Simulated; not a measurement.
# Cs3GaF6, PBEsol: a self-consistent calculation at fixed positions

Program: an electronic-structure code (development build), plane waves with its own PAW datasets. The cell is strained, with displaced atoms. It was generated, and needn't be a real material.

## Input

Lengths are in Å, energies in eV and positions fractional. Keys for the starting density, mixing and convergence are left out.

```yaml
crystal:
  lattice:
    - [-0.158587, 4.774338, 4.880907]
    - [4.727178, -0.02687, 4.74919]
    - [4.714975, 4.630417, -0.014666]
  atoms:
    - { symbol: Cs, position: [0.721616, 0.786601, 0.759484], spin: 0.1 }
    - { symbol: Cs, position: [0.253737, 0.236774, 0.262343], spin: 0.1 }
    - { symbol: Cs, position: [0.993385, 0.040349, 0.983256], spin: 0.1 }
    - { symbol: Ga, position: [0.496554, 0.51591, 0.483827], spin: 0.1 }
    - { symbol: F, position: [0.303118, 0.751765, 0.687336], spin: 0.1 }
    - { symbol: F, position: [0.709555, 0.310984, 0.669282], spin: 0.1 }
    - { symbol: F, position: [0.698617, 0.319756, 0.264546], spin: 0.1 }
    - { symbol: F, position: [0.280208, 0.703376, 0.302698], spin: 0.1 }
    - { symbol: F, position: [0.712991, 0.678195, 0.28381], spin: 0.1 }
    - { symbol: F, position: [0.297681, 0.328602, 0.66623], spin: 0.1 }
kpoints:
  mp_grid: { grid: [3, 4, 4], shift: [0.5, 0.5, 0.0] }
magnetization:
  spin_polarized: true
scf:
  occupations: { method: fermi_dirac, width: 0.024 }
hamiltonian:
  pseudopotentials: { kind: paw }
  xc: pbesol
basis:
  ecutwfc: 420
total_charge: 1.0
```

## Result

- Free energy: -25315.6641 eV per cell, -2531.5664 eV per atom (its zero depends on the PAW datasets)
- Energy extrapolated to zero smearing: -25315.6478 eV per cell
- Valence electrons: 81
- k-points at the start of the run: 24
- Spin: collinear
- Total spin moment of the cell: about 1.0 μB

Electrons near each atom are the smooth valence density's integral over a sphere (radii in Å: Cs 1.40, Ga 1.40, F 0.96). The spheres may overlap, only waves up to 11 Å⁻¹ are summed, and the values aren't ionic charges. The spin moments are the program's own, from other spheres that don't overlap.

| Atom | Electrons | Spin moment, μB |
|---|---|---|
| Cs 1 | 6.64 | 0.00 |
| Cs 2 | 6.64 | 0.00 |
| Cs 3 | 6.68 | 0.02 |
| Ga 4 | 13.10 | 0.00 |
| F 5 | 6.59 | 0.17 |
| F 6 | 6.64 | 0.13 |
| F 7 | 6.61 | 0.19 |
| F 8 | 6.63 | 0.14 |
| F 9 | 6.64 | 0.15 |
| F 10 | 6.64 | 0.12 |

Long-wave Fourier components of the smooth valence density, as its integral over the cell times exp(-iG·r), in electrons:

| h k l | d, Å | Re | Im |
|---|---|---|---|
| 1 0 0 | 5.685 | -16.8 | -0.05 |
| 0 1 0 | 5.482 | -16.2 | 0.36 |
| 0 0 1 | 5.460 | -18.2 | -2.13 |
| 1 1 1 | 5.440 | -15.8 | -1.52 |
| 1 1 0 | 4.820 | 20.8 | -4.65 |
| 0 1 1 | 4.796 | 19.3 | 3.90 |
| 1 0 1 | 4.713 | 20.2 | 4.22 |
| 1 0 -1 | 3.451 | 13.4 | 2.80 |
| 1 -1 0 | 3.422 | 12.1 | 0.28 |
| 2 1 1 | 3.410 | 12.8 | -2.41 |
| 1 2 1 | 3.350 | 13.4 | 0.00 |
| 0 1 -1 | 3.330 | 14.6 | -4.93 |
| 1 1 2 | 3.304 | 11.8 | 0.98 |
| 2 1 0 | 2.953 | -2.24 | 0.30 |

This state isn't known to be the ground state.
